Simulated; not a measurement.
# Sb2Na2Ti2O, PBE0: a self-consistent calculation at fixed positions

Program: an electronic-structure code (development build), plane waves with its own PAW datasets. The cell is strained, with displaced atoms. It was generated, and needn't be a real material.

## Input

Lengths are in Å, energies in eV and positions fractional. Keys for the starting density, mixing and convergence are left out.

```yaml
crystal:
  lattice:
    - [0.0091, 4.214933, -0.006119]
    - [4.21557, 0.0091, 0.008826]
    - [2.094739, 2.124217, -8.41465]
  atoms:
    - { symbol: Sb, position: [0.111774, 0.124543, 0.749278] }
    - { symbol: Sb, position: [0.880696, 0.8727, 0.242602] }
    - { symbol: Na, position: [0.322186, 0.31823, 0.368832] }
    - { symbol: Na, position: [0.687608, 0.678355, 0.640515] }
    - { symbol: Ti, position: [0.508148, 0.012413, 0.998291] }
    - { symbol: Ti, position: [0.997334, 0.506927, 0.001821] }
    - { symbol: O, position: [0.482366, 0.509012, 0.999704] }
kpoints:
  mp_grid: { grid: [3, 3, 1], shift: [0, 0, 0] }
magnetization:
  spin_polarized: false
scf:
  occupations: { method: fermi_dirac }
hamiltonian:
  pseudopotentials: { kind: paw }
  xc: pbe0
total_charge: -1
basis:
  ecutwfc: 420
```

## Result

The hybrid ran on the mesh above. Its free energy and density were then corrected to a 5×5×2 mesh, by adding the change that a PBE run showed between the two meshes.

- Free energy: -21511.3962 eV per cell, -3073.0566 eV per atom (its zero depends on the PAW datasets)
- Valence electrons: 79
- k-points at the start of the run: 5
- Spin: not polarised

Electrons near each atom are the smooth valence density's integral over a sphere (radii in Å: Sb 1.40, Na 1.40, Ti 1.40, O 0.95). The spheres may overlap, only waves up to 11 Å⁻¹ are summed, and the values aren't ionic charges.

| Atom | Electrons |
|---|---|
| Sb 1 | 13.32 |
| Sb 2 | 13.33 |
| Na 3 | 8.31 |
| Na 4 | 8.33 |
| Ti 5 | 10.96 |
| Ti 6 | 10.98 |
| O 7 | 5.75 |

Long-wave Fourier components of the smooth valence density, as its integral over the cell times exp(-iG·r), in electrons:

| h k l | d, Å | Re | Im |
|---|---|---|---|
| 0 0 1 | 8.416 | 17.4 | 0.35 |
| 0 0 2 | 4.208 | -1.33 | -1.03 |
| 0 1 0 | 4.093 | 4.28 | 0.05 |
| 1 0 1 | 4.091 | 3.90 | 0.96 |
| 1 0 0 | 4.086 | 5.53 | 0.64 |
| 0 1 1 | 4.085 | 5.11 | 0.83 |
| 0 1 -1 | 3.377 | -5.01 | 0.60 |
| 1 0 2 | 3.375 | -5.44 | -2.60 |
| 1 0 -1 | 3.365 | -4.03 | 0.21 |
| 0 1 2 | 3.364 | -4.56 | -1.09 |
| 1 1 1 | 2.987 | 21.1 | 1.79 |
| 1 -1 0 | 2.974 | 21.0 | -0.15 |
| 1 1 0 | 2.816 | -16.9 | 1.52 |
| 1 1 2 | 2.814 | -18.1 | 2.01 |

This state isn't known to be the ground state.
